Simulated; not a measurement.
# Fe4Pr4Al2, PBE: a self-consistent calculation at fixed positions

Program: an electronic-structure code (development build), plane waves with its own PAW datasets. The cell is a known structure type with other elements put in, then strained and with its atoms displaced. It was generated, and needn't be a real material.

## Input

Lengths are in Å, energies in eV and positions fractional. Keys for the starting density, mixing and convergence are left out.

```yaml
crystal:
  lattice:
    - [4.817451, 2.85632, 0.030132]
    - [4.807377, -2.839087, 0.022463]
    - [1.826877, -0.006952, -7.555806]
  atoms:
    - { symbol: Fe, position: [0.293062, 0.023873, 0.99901] }
    - { symbol: Fe, position: [0.065485, 0.68704, 0.487456] }
    - { symbol: Fe, position: [0.702586, 0.024792, 0.999121] }
    - { symbol: Fe, position: [0.949933, 0.298522, 0.519823] }
    - { symbol: Pr, position: [0.511501, 0.204365, 0.620157] }
    - { symbol: Pr, position: [0.768161, 0.517791, 0.88363] }
    - { symbol: Pr, position: [0.479445, 0.780693, 0.371975] }
    - { symbol: Pr, position: [0.215115, 0.490743, 0.172698] }
    - { symbol: Al, position: [0.156949, 0.866641, 0.733581] }
    - { symbol: Al, position: [0.869485, 0.151284, 0.250876] }
kpoints:
  mp_grid: { grid: [4, 4, 3], shift: [0.5, 0.5, 0.5] }
magnetization:
  spin_polarized: false
scf:
  occupations: { method: fermi_dirac }
  lower_state_search: "off"
hamiltonian:
  pseudopotentials: { kind: paw }
  xc: pbe
basis:
  ecutwfc: 420
```

## Result

- Free energy: -46734.0541 eV per cell, -4673.4054 eV per atom (its zero depends on the PAW datasets)
- Energy extrapolated to zero smearing: -46733.3077 eV per cell
- Valence electrons: 122
- k-points at the start of the run: 24
- Spin: not polarised

Electrons near each atom are the smooth valence density's integral over a sphere (radii in Å: Fe 1.40, Pr 1.40, Al 1.40). The spheres may overlap, only waves up to 11 Å⁻¹ are summed, and the values aren't ionic charges.

| Atom | Electrons |
|---|---|
| Fe 1 | 15.64 |
| Fe 2 | 15.80 |
| Fe 3 | 15.62 |
| Fe 4 | 15.70 |
| Pr 5 | 10.54 |
| Pr 6 | 10.47 |
| Pr 7 | 10.59 |
| Pr 8 | 10.52 |
| Al 9 | 2.12 |
| Al 10 | 2.17 |

Long-wave Fourier components of the smooth valence density, as its integral over the cell times exp(-iG·r), in electrons:

| h k l | d, Å | Re | Im |
|---|---|---|---|
| 0 0 1 | 7.566 | -2.47 | -1.98 |
| 1 0 0 | 4.875 | 5.21 | -1.95 |
| 0 1 0 | 4.858 | 6.29 | -4.15 |
| 1 1 0 | 4.684 | -10.9 | 0.30 |
| 1 1 1 | 4.468 | -5.13 | -1.66 |
| 1 0 1 | 4.336 | -32.1 | 3.63 |
| 0 1 1 | 4.334 | 33.8 | -0.76 |
| 1 0 -1 | 3.895 | -7.57 | 3.96 |
| 0 1 -1 | 3.879 | 12.7 | -5.44 |
| 0 0 2 | 3.783 | 45.5 | 0.19 |
| 1 1 -1 | 3.627 | -11.6 | -1.03 |
| 1 1 2 | 3.342 | 12.0 | -1.42 |
| 0 1 2 | 3.178 | 0.34 | -5.24 |
| 1 0 2 | 3.174 | 5.26 | 1.28 |

This state isn't known to be the ground state.
